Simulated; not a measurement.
# Al4O8H4, BLYP: a self-consistent calculation at fixed positions

Program: an electronic-structure code (development build), plane waves with its own PAW datasets. The cell is a known structure type with other elements put in, at an estimated volume, with no exact symmetry. It was generated, and needn't be a real material.

## Input

Lengths are in Å, energies in eV and positions fractional. Keys for the starting density, mixing and convergence are left out.

```yaml
crystal:
  lattice:
    - [4.26817071, -0.11819696, 0.13103981]
    - [-0.25315123, 9.0614736, -0.04832508]
    - [0.08472189, -0.01458799, 2.78560578]
  atoms:
    - { symbol: Al, position: [0.046721, 0.854036, 0.734951] }
    - { symbol: Al, position: [0.952263, 0.141117, 0.244173] }
    - { symbol: Al, position: [0.552263, 0.644368, 0.247817] }
    - { symbol: Al, position: [0.458236, 0.355949, 0.748565] }
    - { symbol: O, position: [0.710286, 0.200897, 0.746892] }
    - { symbol: O, position: [0.285237, 0.801599, 0.238569] }
    - { symbol: O, position: [0.213253, 0.297571, 0.248372] }
    - { symbol: O, position: [0.78445, 0.699014, 0.770637] }
    - { symbol: O, position: [0.195455, 0.052722, 0.753519] }
    - { symbol: O, position: [0.799067, 0.943471, 0.256403] }
    - { symbol: O, position: [0.695642, 0.444353, 0.250302] }
    - { symbol: O, position: [0.304993, 0.554516, 0.753876] }
    - { symbol: H, position: [0.416402, 0.087922, 0.754491] }
    - { symbol: H, position: [0.595559, 0.911954, 0.254514] }
    - { symbol: H, position: [0.914168, 0.40962, 0.247923] }
    - { symbol: H, position: [0.08861, 0.587938, 0.743193] }
kpoints:
  mp_grid: { grid: [4, 2, 6], shift: [0.0, 0.5, 0.5] }
magnetization:
  spin_polarized: false
scf:
  occupations: { method: cold, width: 0.1036 }
  lower_state_search: "off"
hamiltonian:
  pseudopotentials: { kind: paw }
  xc: blyp
basis:
  ecutwfc: 420
```

## Result

- Free energy: -6796.2004 eV per cell, -424.7625 eV per atom (its zero depends on the PAW datasets)
- Energy extrapolated to zero smearing: -6796.2004 eV per cell
- Valence electrons: 64
- k-points at the start of the run: 24
- Spin: not polarised

Electrons near each atom are the smooth valence density's integral over a sphere (radii in Å: Al 1.40, O 0.95, H 0.66). The spheres may overlap, only waves up to 11 Å⁻¹ are summed, and the values aren't ionic charges.

| Atom | Electrons |
|---|---|
| Al 1 | 4.69 |
| Al 2 | 4.58 |
| Al 3 | 4.66 |
| Al 4 | 4.62 |
| O 5 | 5.97 |
| O 6 | 5.98 |
| O 7 | 6.01 |
| O 8 | 6.04 |
| O 9 | 6.09 |
| O 10 | 6.15 |
| O 11 | 6.07 |
| O 12 | 6.07 |
| H 13 | 1.06 |
| H 14 | 1.29 |
| H 15 | 0.99 |
| H 16 | 1.01 |

Long-wave Fourier components of the smooth valence density, as its integral over the cell times exp(-iG·r), in electrons:

| h k l | d, Å | Re | Im |
|---|---|---|---|
| 0 1 0 | 9.051 | 0.13 | 0.06 |
| 0 2 0 | 4.525 | -1.11 | 0.21 |
| 1 0 0 | 4.257 | -0.28 | 0.13 |
| 1 -1 0 | 3.937 | 5.56 | -0.25 |
| 1 1 0 | 3.773 | 5.26 | -0.08 |
| 1 -2 0 | 3.190 | 0.74 | -0.09 |
| 1 2 0 | 3.019 | -0.89 | -0.06 |
| 0 3 0 | 3.017 | 0.01 | 0.51 |
| 0 0 1 | 2.782 | 0.84 | -0.04 |
| 0 1 -1 | 2.665 | -0.23 | 0.89 |
| 0 1 1 | 2.653 | -0.31 | 0.62 |
| 1 -3 0 | 2.528 | 5.01 | 0.28 |
| 1 3 0 | 2.400 | 5.18 | 0.08 |
| 1 0 1 | 2.396 | 0.47 | -0.28 |

This state isn't known to be the ground state.
